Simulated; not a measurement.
# V4La2Al6, PBE: a self-consistent calculation at fixed positions

Program: an electronic-structure code (development build), plane waves with its own PAW datasets. The cell is a known structure type with other elements put in, at an estimated volume. It was generated, and needn't be a real material.

## Input

Lengths are in Å, energies in eV and positions fractional. Keys for the starting density, mixing and convergence are left out.

```yaml
crystal:
  lattice:
    - [2.71836982, 4.70835676, 0.0]
    - [-2.71836883, 4.70835676, 4.17187491]
    - [5.43673864, 0.0, 4.17187491]
  atoms:
    - { symbol: V, position: [0.0, 0.6667, 0.3333], spin: 2.0 }
    - { symbol: V, position: [0.5, 0.1667, 0.8333], spin: 2.0 }
    - { symbol: V, position: [0.49995, 0.83335, 0.16665], spin: 2.0 }
    - { symbol: V, position: [0.99995, 0.33335, 0.66665], spin: 2.0 }
    - { symbol: La, position: [0.0, 0.0, 0.0] }
    - { symbol: La, position: [0.5, 0.5, 0.5] }
    - { symbol: Al, position: [0.0, 0.0, 0.5] }
    - { symbol: Al, position: [0.5, 0.5, 0.0] }
    - { symbol: Al, position: [0.25, 0.25, 0.25] }
    - { symbol: Al, position: [0.75, 0.75, 0.75] }
    - { symbol: Al, position: [0.0, 0.5, 0.0] }
    - { symbol: Al, position: [0.5, 0.0, 0.5] }
kpoints:
  mp_grid: { grid: [4, 3, 3], shift: [0.5, 0.5, 0.5] }
magnetization:
  spin_polarized: true
scf:
  occupations: { method: fermi_dirac }
hamiltonian:
  pseudopotentials: { kind: paw }
  xc: pbe
basis:
  ecutwfc: 420
```

## Result

- Free energy: -27376.5753 eV per cell, -2281.3813 eV per atom (its zero depends on the PAW datasets)
- Energy extrapolated to zero smearing: -27376.3483 eV per cell
- Valence electrons: 92
- k-points at the start of the run: 18
- Spin: collinear
- Total spin moment of the cell: about 0.0 μB

Electrons near each atom are the smooth valence density's integral over a sphere (radii in Å: V 1.40, La 1.40, Al 1.40). The spheres may overlap, only waves up to 11 Å⁻¹ are summed, and the values aren't ionic charges. The spin moments are the program's own, from other spheres that don't overlap.

| Atom | Electrons | Spin moment, μB |
|---|---|---|
| V 1 | 12.27 | 1.33 |
| V 2 | 12.27 | 1.33 |
| V 3 | 12.27 | -1.33 |
| V 4 | 12.27 | -1.33 |
| La 5 | 8.32 | 0.00 |
| La 6 | 8.32 | 0.00 |
| Al 7 | 2.43 | 0.00 |
| Al 8 | 2.43 | 0.00 |
| Al 9 | 2.43 | 0.00 |
| Al 10 | 2.43 | 0.00 |
| Al 11 | 2.43 | 0.00 |
| Al 12 | 2.43 | 0.00 |

Long-wave Fourier components of the smooth valence density, as its integral over the cell times exp(-iG·r), in electrons:

| h k l | d, Å | Re | Im |
|---|---|---|---|
| 1 1 0 | 4.708 | -10.7 | 0.00 |
| 1 0 1 | 4.708 | -10.7 | -0.01 |
| 0 1 -1 | 4.708 | -10.7 | 0.01 |
| 0 1 1 | 4.172 | 45.4 | 0.00 |
| 1 0 -1 | 3.123 | -7.21 | 0.00 |
| 1 2 1 | 3.123 | -7.22 | 0.00 |
| 1 1 2 | 3.123 | -7.23 | -0.01 |
| 1 -1 0 | 3.123 | -7.22 | -0.01 |
| 0 0 2 | 3.123 | -7.23 | -0.01 |
| 0 2 0 | 3.123 | -7.23 | 0.01 |
| 2 1 1 | 2.718 | 36.7 | 0.01 |
| 1 2 -1 | 2.718 | 36.7 | -0.01 |
| 1 -1 2 | 2.718 | 36.7 | 0.02 |
| 2 2 0 | 2.354 | -8.38 | 0.00 |

This state isn't known to be the ground state.
